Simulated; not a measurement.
# Ga2Ir2, r2SCAN: a self-consistent calculation at fixed positions

Program: an electronic-structure code (development build), plane waves with its own PAW datasets. The cell is a known structure type with other elements put in, then strained and with its atoms displaced. It was generated, and needn't be a real material.

## Input

Lengths are in Å, energies in eV and positions fractional. Keys for the starting density, mixing and convergence are left out.

```yaml
crystal:
  lattice:
    - [-0.037728, 3.192431, 3.211295]
    - [3.136908, 0.016295, 3.157271]
    - [3.19505, 3.19655, -0.041847]
  atoms:
    - { symbol: Ga, position: [0.998313, 0.997129, 0.009187] }
    - { symbol: Ga, position: [0.267397, 0.216916, 0.261934] }
    - { symbol: Ir, position: [0.469323, 0.513774, 0.483266] }
    - { symbol: Ir, position: [0.739642, 0.764493, 0.754729] }
kpoints:
  mp_grid: { grid: [5, 5, 5], shift: [0.0, 0.5, 0.5] }
magnetization:
  spin_polarized: false
scf:
  occupations: { method: gaussian, width: 0.0467 }
  lower_state_search: "off"
hamiltonian:
  pseudopotentials: { kind: paw }
  xc: r2scan
basis:
  ecutwfc: 500
```

## Result

- Free energy: -31477.1810 eV per cell, -7869.2953 eV per atom (its zero depends on the PAW datasets)
- Energy extrapolated to zero smearing: -31477.1789 eV per cell
- Valence electrons: 60
- k-points at the start of the run: 63
- Spin: not polarised

Electrons near each atom are the smooth valence density's integral over a sphere (radii in Å: Ga 1.40, Ir 1.40). The spheres may overlap, only waves up to 11 Å⁻¹ are summed, and the values aren't ionic charges.

| Atom | Electrons |
|---|---|
| Ga 1 | 11.98 |
| Ga 2 | 12.03 |
| Ir 3 | 15.96 |
| Ir 4 | 15.91 |

Long-wave Fourier components of the smooth valence density, as its integral over the cell times exp(-iG·r), in electrons:

| h k l | d, Å | Re | Im |
|---|---|---|---|
| 0 0 1 | 3.726 | -2.23 | 0.06 |
| 1 0 0 | 3.719 | -3.53 | -0.28 |
| 1 1 1 | 3.661 | -2.42 | -4.54 |
| 0 1 0 | 3.636 | 1.39 | 3.16 |
| 1 1 0 | 3.204 | -0.02 | 0.76 |
| 1 0 1 | 3.186 | -0.31 | 4.07 |
| 0 1 1 | 3.184 | 0.15 | -0.13 |
| 1 0 -1 | 2.293 | 29.5 | 1.56 |
| 2 1 1 | 2.264 | 28.5 | 2.03 |
| 1 1 2 | 2.260 | 28.7 | 0.53 |
| 0 1 -1 | 2.255 | 28.6 | 0.92 |
| 1 -1 0 | 2.245 | 28.1 | 0.58 |
| 1 2 1 | 2.225 | 28.2 | 1.48 |
| 2 1 0 | 1.947 | 1.90 | 0.08 |

This state isn't known to be the ground state.
